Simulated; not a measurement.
# F6KAgRb2, a composed functional: a self-consistent calculation at fixed positions

Program: an electronic-structure code (development build), plane waves with its own PAW datasets. The cell is a known structure type with other elements put in, then strained and with its atoms displaced. It was generated, and needn't be a real material.

## Input

Lengths are in Å, energies in eV and positions fractional. Keys for the starting density, mixing and convergence are left out.

```yaml
crystal:
  lattice:
    - [0.076571, 4.497726, 4.454215]
    - [4.62161, -0.025953, 4.556739]
    - [4.519378, 4.498018, 0.076279]
  atoms:
    - { symbol: F, position: [0.772759, 0.205274, 0.237733] }
    - { symbol: F, position: [0.22816, 0.774765, 0.230649] }
    - { symbol: F, position: [0.23471, 0.774896, 0.769135] }
    - { symbol: F, position: [0.757998, 0.224646, 0.776926] }
    - { symbol: F, position: [0.233427, 0.222025, 0.767347] }
    - { symbol: F, position: [0.770036, 0.767143, 0.227095] }
    - { symbol: K, position: [0.491246, 0.508086, 0.503074] }
    - { symbol: Ag, position: [0.005181, 0.984146, 0.002497] }
    - { symbol: Rb, position: [0.251506, 0.236212, 0.250172] }
    - { symbol: Rb, position: [0.742332, 0.743914, 0.744316] }
kpoints:
  mp_grid: { grid: [4, 4, 4], shift: [0.0, 0.0, 0.0] }
magnetization:
  spin_polarized: false
scf:
  occupations: { method: gaussian, width: 0.0838 }
  lower_state_search: "off"
hamiltonian:
  pseudopotentials: { kind: paw }
  xc: { exchange: { rpw86: 0.66, slater: 0.34 }, correlation: pbe }
basis:
  ecutwfc: 420
```

## Result

- Free energy: -20407.5083 eV per cell, -2040.7508 eV per atom (its zero depends on the PAW datasets)
- Energy extrapolated to zero smearing: -20407.4777 eV per cell
- Valence electrons: 88
- k-points at the start of the run: 36
- Spin: not polarised

Electrons near each atom are the smooth valence density's integral over a sphere (radii in Å: F 0.96, K 1.40, Ag 1.40, Rb 1.40). The spheres may overlap, only waves up to 11 Å⁻¹ are summed, and the values aren't ionic charges.

| Atom | Electrons |
|---|---|
| F 1 | 6.63 |
| F 2 | 6.66 |
| F 3 | 6.66 |
| F 4 | 6.64 |
| F 5 | 6.64 |
| F 6 | 6.66 |
| K 7 | 7.97 |
| Ag 8 | 18.31 |
| Rb 9 | 7.42 |
| Rb 10 | 7.42 |

Long-wave Fourier components of the smooth valence density, as its integral over the cell times exp(-iG·r), in electrons:

| h k l | d, Å | Re | Im |
|---|---|---|---|
| 0 1 0 | 5.288 | 16.0 | 2.18 |
| 1 1 1 | 5.248 | 14.6 | 1.09 |
| 0 0 1 | 5.131 | 13.5 | -0.15 |
| 1 0 0 | 5.130 | 12.8 | -0.89 |
| 0 1 1 | 4.529 | 23.3 | -0.28 |
| 1 0 1 | 4.511 | 22.9 | -1.68 |
| 1 1 0 | 4.465 | 22.9 | 0.84 |
| 1 2 1 | 3.245 | 17.3 | 1.69 |
| 1 -1 0 | 3.205 | 16.8 | -1.58 |
| 1 1 2 | 3.187 | 16.5 | 2.06 |
| 0 1 -1 | 3.182 | 16.5 | 2.20 |
| 2 1 1 | 3.164 | 16.1 | 0.38 |
| 1 0 -1 | 3.118 | 16.1 | 1.28 |
| 0 2 1 | 2.763 | 4.69 | 2.23 |

This state isn't known to be the ground state.
